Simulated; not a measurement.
# Sb8V23, revPBE: a self-consistent calculation at fixed positions

Program: an electronic-structure code (development build), plane waves with its own PAW datasets. The cell is a crystal's, with a point defect. It was generated, and needn't be a real material.

## Input

Lengths are in Å, energies in eV and positions fractional. Keys for the starting density, mixing and convergence are left out.

```yaml
crystal:
  lattice:
    - [5.151608, 0.167, -5.106599]
    - [0.363915, 9.783644, 0.029914]
    - [5.08483, 0.196914, 5.039821]
  atoms:
    - { symbol: Sb, position: [0.995691, 0.991805, 0.0326] }
    - { symbol: Sb, position: [0.003402, 0.516645, 0.987771] }
    - { symbol: Sb, position: [0.518658, 0.002149, 0.487794] }
    - { symbol: Sb, position: [0.497794, 0.510819, 0.512136] }
    - { symbol: Sb, position: [0.996765, 0.255029, 0.515199] }
    - { symbol: Sb, position: [0.002386, 0.753941, 0.482157] }
    - { symbol: Sb, position: [0.480769, 0.248537, 0.986887] }
    - { symbol: Sb, position: [0.479748, 0.737278, 0.007127] }
    - { symbol: V, position: [0.381513, 0.993828, 0.86183] }
    - { symbol: V, position: [0.365634, 0.501233, 0.88752] }
    - { symbol: V, position: [0.884291, 0.005967, 0.369254] }
    - { symbol: V, position: [0.878453, 0.485973, 0.377074] }
    - { symbol: V, position: [0.239279, 0.381446, 0.261447] }
    - { symbol: V, position: [0.225788, 0.874284, 0.236799] }
    - { symbol: V, position: [0.75549, 0.390367, 0.732723] }
    - { symbol: V, position: [0.764175, 0.869089, 0.743552] }
    - { symbol: V, position: [0.124505, 0.001706, 0.616039] }
    - { symbol: V, position: [0.146037, 0.508158, 0.630782] }
    - { symbol: V, position: [0.624732, 0.019641, 0.114011] }
    - { symbol: V, position: [0.611639, 0.50178, 0.110042] }
    - { symbol: V, position: [0.256754, 0.619618, 0.241054] }
    - { symbol: V, position: [0.751118, 0.127993, 0.751264] }
    - { symbol: V, position: [0.745211, 0.630961, 0.741275] }
    - { symbol: V, position: [0.103428, 0.243779, 0.866141] }
    - { symbol: V, position: [0.129014, 0.74129, 0.879339] }
    - { symbol: V, position: [0.618905, 0.261237, 0.371259] }
    - { symbol: V, position: [0.614412, 0.733364, 0.379026] }
    - { symbol: V, position: [0.372328, 0.254825, 0.6307] }
    - { symbol: V, position: [0.368962, 0.750062, 0.622489] }
    - { symbol: V, position: [0.882183, 0.266288, 0.129858] }
    - { symbol: V, position: [0.893516, 0.741607, 0.112632] }
kpoints:
  mp_grid: { grid: [3, 2, 3], shift: [0.5, 0.5, 0.0] }
magnetization:
  spin_polarized: false
scf:
  occupations: { method: fermi_dirac, width: 0.0122 }
  lower_state_search: "off"
hamiltonian:
  pseudopotentials: { kind: paw }
  xc: revpbe
basis:
  ecutwfc: 420
```

## Result

- Free energy: -118982.3027 eV per cell, -3838.1388 eV per atom (its zero depends on the PAW datasets)
- Energy extrapolated to zero smearing: -118982.2951 eV per cell
- Valence electrons: 419
- k-points at the start of the run: 9
- Spin: not polarised

Electrons near each atom are the smooth valence density's integral over a sphere (radii in Å: Sb 1.40, V 1.40). The spheres may overlap, only waves up to 11 Å⁻¹ are summed, and the values aren't ionic charges.

| Atom | Electrons |
|---|---|
| Sb 1 | 13.50 |
| Sb 2 | 13.54 |
| Sb 3 | 13.33 |
| Sb 4 | 13.55 |
| Sb 5 | 13.51 |
| Sb 6 | 13.44 |
| Sb 7 | 13.41 |
| Sb 8 | 13.49 |
| V 9 | 12.17 |
| V 10 | 12.50 |
| V 11 | 12.36 |
| V 12 | 12.24 |
| V 13 | 12.16 |
| V 14 | 12.30 |
| V 15 | 12.35 |
| V 16 | 12.24 |
| V 17 | 12.17 |
| V 18 | 12.33 |
| V 19 | 12.21 |
| V 20 | 12.30 |
| V 21 | 12.49 |
| V 22 | 12.20 |
| V 23 | 12.41 |
| V 24 | 12.25 |
| V 25 | 12.48 |
| V 26 | 12.18 |
| V 27 | 12.26 |
| V 28 | 12.24 |
| V 29 | 12.31 |
| V 30 | 12.18 |
| V 31 | 12.40 |

Long-wave Fourier components of the smooth valence density, as its integral over the cell times exp(-iG·r), in electrons:

| h k l | d, Å | Re | Im |
|---|---|---|---|
| 0 1 0 | 9.764 | -16.1 | 11.3 |
| 1 0 0 | 7.247 | 4.33 | 5.87 |
| 0 0 1 | 7.151 | -0.13 | 12.3 |
| 1 1 0 | 5.954 | 16.8 | 11.4 |
| 0 1 1 | 5.928 | 7.52 | 8.36 |
| 1 -1 0 | 5.694 | -8.11 | 9.30 |
| 0 1 -1 | 5.622 | -8.97 | -0.81 |
| 1 0 1 | 5.108 | 9.28 | -8.79 |
| 1 0 -1 | 5.073 | -7.77 | -0.78 |
| 0 2 0 | 4.882 | 1.50 | 3.05 |
| 1 1 1 | 4.667 | 9.52 | -7.92 |
| 1 -1 -1 | 4.514 | -8.45 | -9.89 |
| 1 1 -1 | 4.489 | -8.07 | 20.4 |
| 1 -1 1 | 4.396 | 1.27 | 3.52 |

This state isn't known to be the ground state.
